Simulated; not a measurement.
# Eu2Cr2O8, r2SCAN: a self-consistent calculation at fixed positions

Program: an electronic-structure code (development build), plane waves with its own PAW datasets. The cell matches entry 1008135 of the Crystallography Open Database, at 0.962 times its volume per atom.

## Input

Lengths are in Å, energies in eV and positions fractional. Keys for the starting density, mixing and convergence are left out.

```yaml
crystal:
  lattice:
    - [-3.5649537, 3.5649537, 3.12420835]
    - [3.5649537, -3.5649537, 3.12420835]
    - [3.5649537, 3.5649537, -3.12420835]
  atoms:
    - { symbol: Eu, position: [0.0, 0.0, 0.0] }
    - { symbol: Eu, position: [0.75, 0.25, 0.5] }
    - { symbol: Cr, position: [0.5, 0.5, 0.0] }
    - { symbol: Cr, position: [0.25, 0.75, 0.5] }
    - { symbol: O, position: [0.514, 0.332, 0.182] }
    - { symbol: O, position: [0.082, 0.4, 0.318] }
    - { symbol: O, position: [0.15, 0.332, 0.818] }
    - { symbol: O, position: [0.082, 0.764, 0.682] }
    - { symbol: O, position: [0.236, 0.918, 0.318] }
    - { symbol: O, position: [0.668, 0.486, 0.818] }
    - { symbol: O, position: [0.6, 0.918, 0.682] }
    - { symbol: O, position: [0.668, 0.85, 0.182] }
kpoints:
  mp_grid: { grid: [4, 4, 4], shift: [0.0, 0.0, 0.0] }
magnetization:
  spin_polarized: false
scf:
  occupations: { method: fermi_dirac, width: 0.0749 }
  lower_state_search: standard
hamiltonian:
  pseudopotentials: { kind: paw }
  xc: r2scan
basis:
  ecutwfc: 500
```

## Result

- Free energy: -28871.2667 eV per cell, -2405.9389 eV per atom (its zero depends on the PAW datasets)
- Energy extrapolated to zero smearing: -28871.1538 eV per cell
- Valence electrons: 110
- k-points at the start of the run: 36 (the crystal's symmetry wasn't imposed)
- Spin: not polarised

Electrons near each atom are the smooth valence density's integral over a sphere (radii in Å: Eu 1.40, Cr 1.40, O 0.95). The spheres may overlap, only waves up to 11 Å⁻¹ are summed, and the values aren't ionic charges.

| Atom | Electrons |
|---|---|
| Eu 1 | 14.75 |
| Eu 2 | 14.75 |
| Cr 3 | 16.53 |
| Cr 4 | 16.53 |
| O 5 | 5.78 |
| O 6 | 5.78 |
| O 7 | 5.78 |
| O 8 | 5.78 |
| O 9 | 5.78 |
| O 10 | 5.78 |
| O 11 | 5.78 |
| O 12 | 5.78 |

Long-wave Fourier components of the smooth valence density, as its integral over the cell times exp(-iG·r), in electrons:

| h k l | d, Å | Re | Im |
|---|---|---|---|
| 0 1 0 | 4.699 | -0.54 | 0.54 |
| 0 1 -1 | 4.699 | -0.54 | -0.54 |
| 1 0 0 | 4.699 | -0.54 | -0.54 |
| 1 0 -1 | 4.699 | -0.54 | 0.54 |
| 1 -1 1 | 3.565 | 48.8 | 0.00 |
| 1 -1 -1 | 3.565 | 48.8 | 0.00 |
| 0 1 1 | 2.840 | -6.77 | -6.77 |
| 0 1 -2 | 2.840 | -6.77 | 6.77 |
| 1 0 1 | 2.840 | -6.77 | 6.77 |
| 1 0 -2 | 2.840 | -6.77 | -6.77 |
| 1 -2 0 | 2.840 | -6.77 | 6.77 |
| 1 -2 1 | 2.840 | -6.77 | -6.77 |
| 2 -1 0 | 2.840 | -6.77 | 6.77 |
| 2 -1 -1 | 2.840 | -6.77 | -6.77 |

This state isn't known to be the ground state.
